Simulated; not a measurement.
# Y2Se6Ag2Ba2, PBE: a self-consistent calculation at fixed positions

Program: an electronic-structure code (development build), plane waves with its own PAW datasets. The cell is strained, with displaced atoms. It was generated, and needn't be a real material.

## Input

Lengths are in Å, energies in eV and positions fractional. Keys for the starting density, mixing and convergence are left out.

```yaml
crystal:
  lattice:
    - [4.162993, -0.145402, -0.051804]
    - [2.322117, -7.059521, -0.034252]
    - [0.129981, -0.012659, -10.466776]
  atoms:
    - { symbol: "Y", position: [0.014943, 0.990021, 0.00952] }
    - { symbol: "Y", position: [0.008092, 0.999411, 0.494174] }
    - { symbol: Se, position: [0.628537, 0.708798, 0.960808] }
    - { symbol: Se, position: [0.350825, 0.273381, 0.452825] }
    - { symbol: Se, position: [0.359289, 0.279103, 0.044067] }
    - { symbol: Se, position: [0.630359, 0.740148, 0.549397] }
    - { symbol: Ag, position: [0.533725, 0.953788, 0.757432] }
    - { symbol: Ag, position: [0.471991, 0.029615, 0.26418] }
    - { symbol: Se, position: [0.061791, 0.859927, 0.253741] }
    - { symbol: Se, position: [0.914321, 0.158421, 0.757008] }
    - { symbol: Ba, position: [0.250438, 0.498124, 0.750132] }
    - { symbol: Ba, position: [0.780668, 0.502981, 0.264819] }
kpoints:
  mp_grid: { grid: [5, 3, 2], shift: [0.0, 0.5, 0.5] }
magnetization:
  spin_polarized: false
scf:
  occupations: { method: fermi_dirac }
  lower_state_search: "off"
hamiltonian:
  pseudopotentials: { kind: paw }
  xc: pbe
basis:
  ecutwfc: 420
```

## Result

- Free energy: -67609.4520 eV per cell, -5634.1210 eV per atom (its zero depends on the PAW datasets)
- Energy extrapolated to zero smearing: -67609.4517 eV per cell
- Valence electrons: 176
- k-points at the start of the run: 15
- Spin: not polarised

Electrons near each atom are the smooth valence density's integral over a sphere (radii in Å: Y 1.40, Se 1.40, Ag 1.40, Ba 1.40). The spheres may overlap, only waves up to 11 Å⁻¹ are summed, and the values aren't ionic charges.

| Atom | Electrons |
|---|---|
| Y 1 | 8.86 |
| Y 2 | 8.90 |
| Se 3 | 15.09 |
| Se 4 | 15.14 |
| Se 5 | 15.05 |
| Se 6 | 15.15 |
| Ag 7 | 18.21 |
| Ag 8 | 18.33 |
| Se 9 | 15.44 |
| Se 10 | 15.24 |
| Ba 11 | 7.36 |
| Ba 12 | 7.37 |

Long-wave Fourier components of the smooth valence density, as its integral over the cell times exp(-iG·r), in electrons:

| h k l | d, Å | Re | Im |
|---|---|---|---|
| 0 0 1 | 10.464 | -0.89 | -1.11 |
| 0 1 0 | 6.974 | 44.5 | 1.26 |
| 0 1 1 | 5.806 | -3.58 | -2.37 |
| 0 1 -1 | 5.800 | -2.82 | 2.37 |
| 0 0 2 | 5.232 | -9.87 | 6.12 |
| 0 1 2 | 4.188 | -24.1 | 2.57 |
| 0 1 -2 | 4.183 | -29.4 | -2.92 |
| 1 1 0 | 4.059 | -27.4 | -2.53 |
| 1 0 0 | 3.908 | -25.0 | -0.47 |
| 1 1 1 | 3.816 | 17.1 | 0.33 |
| 1 1 -1 | 3.754 | -10.1 | -1.92 |
| 1 0 1 | 3.689 | -17.8 | -2.25 |
| 1 0 -1 | 3.634 | 17.6 | 3.09 |
| 0 0 3 | 3.488 | 4.36 | -2.77 |

This state isn't known to be the ground state.
